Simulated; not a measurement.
# ErPt3, r2SCAN +U: a self-consistent calculation at fixed positions

Program: an electronic-structure code (development build), plane waves with its own PAW datasets. The cell is a slab in vacuum. It was generated, and needn't be a real material.

## Input

Lengths are in Å, energies in eV and positions fractional. Keys for the starting density, mixing and convergence are left out.

```yaml
crystal:
  lattice:
    - [3.934201, 0.0, 0.0]
    - [0.050449, -5.838937, 0.0]
    - [0.0, 0.0, 12.987041]
  atoms:
    - { symbol: Er, position: [0.002991, 0.860858, 0.066373], spin: 3.0 }
    - { symbol: Pt, position: [0.982296, 0.37185, 0.057756], spin: 0.0 }
    - { symbol: Pt, position: [0.470494, 0.151269, 0.164445], spin: 0.0 }
    - { symbol: Pt, position: [0.490637, 0.652721, 0.176252], spin: 0.0 }
kpoints:
  mp_grid: { grid: [5, 3, 1], shift: [0.5, 0.5, 0.0] }
magnetization:
  spin_polarized: true
scf:
  occupations: { method: fermi_dirac }
hamiltonian:
  pseudopotentials: { kind: paw }
  xc: r2scan
  hubbard:
    projectors: atomic
    sites: [{ species: Er, l: f, u: 5.97, j: 0.48 }]
basis:
  ecutwfc: 500
```

## Result

- Free energy: -49708.8569 eV per cell, -12427.2142 eV per atom (its zero depends on the PAW datasets)
- Energy extrapolated to zero smearing: -49708.7975 eV per cell
- Valence electrons: 76
- k-points at the start of the run: 8
- Spin: collinear
- Total spin moment of the cell: about 2.7 μB

Electrons near each atom are the smooth valence density's integral over a sphere (radii in Å: Er 1.40, Pt 1.40). The spheres may overlap, only waves up to 11 Å⁻¹ are summed, and the values aren't ionic charges. The spin moments are the program's own, from other spheres that don't overlap.

| Atom | Electrons | Spin moment, μB |
|---|---|---|
| Er 1 | 19.87 | 3.03 |
| Pt 2 | 16.85 | -0.14 |
| Pt 3 | 16.84 | -0.14 |
| Pt 4 | 16.87 | -0.07 |

Eigenvalues of the Hubbard occupation matrices (spin up; spin down):

- Er 1 4f: 1.00 1.00 1.00 1.00 1.00 1.00 1.00; 0.00 0.01 0.01 1.00 1.00 1.00 1.00

Long-wave Fourier components of the smooth valence density, as its integral over the cell times exp(-iG·r), in electrons:

| h k l | d, Å | Re | Im |
|---|---|---|---|
| 0 0 1 | 12.987 | 52.6 | -45.6 |
| 0 0 2 | 6.494 | 7.88 | -52.3 |
| 0 1 0 | 5.839 | 1.42 | 3.32 |
| 0 1 1 | 5.325 | 4.08 | 0.87 |
| 0 1 -1 | 5.325 | -1.01 | 2.91 |
| 0 1 2 | 4.342 | 3.51 | -2.92 |
| 0 1 -2 | 4.342 | -1.50 | 2.42 |
| 0 0 3 | 4.329 | -15.9 | -27.3 |
| 1 0 0 | 3.934 | 3.52 | -2.08 |
| 1 0 1 | 3.765 | 12.2 | 10.7 |
| 1 0 -1 | 3.765 | 16.9 | -11.7 |
| 0 1 3 | 3.478 | 0.44 | -4.09 |
| 0 1 -3 | 3.478 | -2.57 | 3.26 |
| 1 0 2 | 3.365 | 30.0 | 2.94 |

This state isn't known to be the ground state. An open f shell has many self-consistent states, and a run often ends in a higher one.
